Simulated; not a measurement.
# O6W2, a composed functional: a self-consistent calculation at fixed positions

Program: an electronic-structure code (development build), plane waves with its own PAW datasets. The cell is strained, with displaced atoms. It was generated, and needn't be a real material.

## Input

Lengths are in Å, energies in eV and positions fractional. Keys for the starting density, mixing and convergence are left out.

```yaml
crystal:
  lattice:
    - [5.52738093, -0.02332761, -0.07211562]
    - [-0.02332761, 5.49321514, 0.00334116]
    - [-0.04859176, 0.00225128, 3.72901106]
  atoms:
    - { symbol: O, position: [0.24566787, 0.25795729, 0.45710103] }
    - { symbol: O, position: [0.76528477, 0.74785478, 0.51988189] }
    - { symbol: W, position: [0.25165367, 0.25824258, 0.93957185] }
    - { symbol: W, position: [0.7526563, 0.74771987, 0.08195623] }
    - { symbol: O, position: [0.00088264, 0.99917842, 0.01158762] }
    - { symbol: O, position: [0.49702369, 0.00226191, 0.99534469] }
    - { symbol: O, position: [0.50578801, 0.50066767, 0.00287332] }
    - { symbol: O, position: [0.00754706, 0.49684143, 0.99477978] }
kpoints:
  mp_grid: { grid: [2, 2, 3], shift: [0, 0, 0] }
magnetization:
  spin_polarized: false
scf:
  occupations: { method: cold, width: 0.047 }
hamiltonian:
  pseudopotentials: { kind: paw }
  xc: { preset: r2scan0, exx: 0.109 }
basis:
  ecutwfc: 500
```

## Result

The hybrid ran on the mesh above. Its free energy and density were then corrected to a 3×4×5 mesh, by adding the change that an r2SCAN run showed between the two meshes.

- Free energy: -24202.4598 eV per cell, -3025.3075 eV per atom (its zero depends on the PAW datasets)
- Valence electrons: 64
- k-points at the start of the run: 8
- Spin: not polarised

Electrons near each atom are the smooth valence density's integral over a sphere (radii in Å: O 0.95, W 1.40). The spheres may overlap, only waves up to 11 Å⁻¹ are summed, and the values aren't ionic charges.

| Atom | Electrons |
|---|---|
| O 1 | 5.90 |
| O 2 | 6.02 |
| W 3 | 13.28 |
| W 4 | 13.57 |
| O 5 | 5.75 |
| O 6 | 5.74 |
| O 7 | 5.80 |
| O 8 | 5.78 |

Long-wave Fourier components of the smooth valence density, as its integral over the cell times exp(-iG·r), in electrons:

| h k l | d, Å | Re | Im |
|---|---|---|---|
| 1 0 0 | 5.526 | 0.76 | -0.27 |
| 0 1 0 | 5.493 | -1.02 | -0.16 |
| 1 -1 0 | 3.912 | 27.8 | -0.10 |
| 1 1 0 | 3.879 | -27.7 | 1.02 |
| 0 0 1 | 3.728 | 25.7 | -1.94 |
| 1 0 -1 | 3.128 | -5.13 | -0.34 |
| 0 1 1 | 3.086 | 4.36 | -0.92 |
| 0 1 -1 | 3.083 | -4.69 | -0.30 |
| 1 0 1 | 3.054 | 3.96 | -0.94 |
| 2 0 0 | 2.763 | -4.21 | 0.32 |
| 0 2 0 | 2.747 | -4.16 | 0.86 |
| 1 -1 -1 | 2.725 | 3.13 | 2.26 |
| 1 1 -1 | 2.712 | -2.84 | -0.89 |
| 1 -1 1 | 2.673 | 2.87 | -1.84 |

This state isn't known to be the ground state.
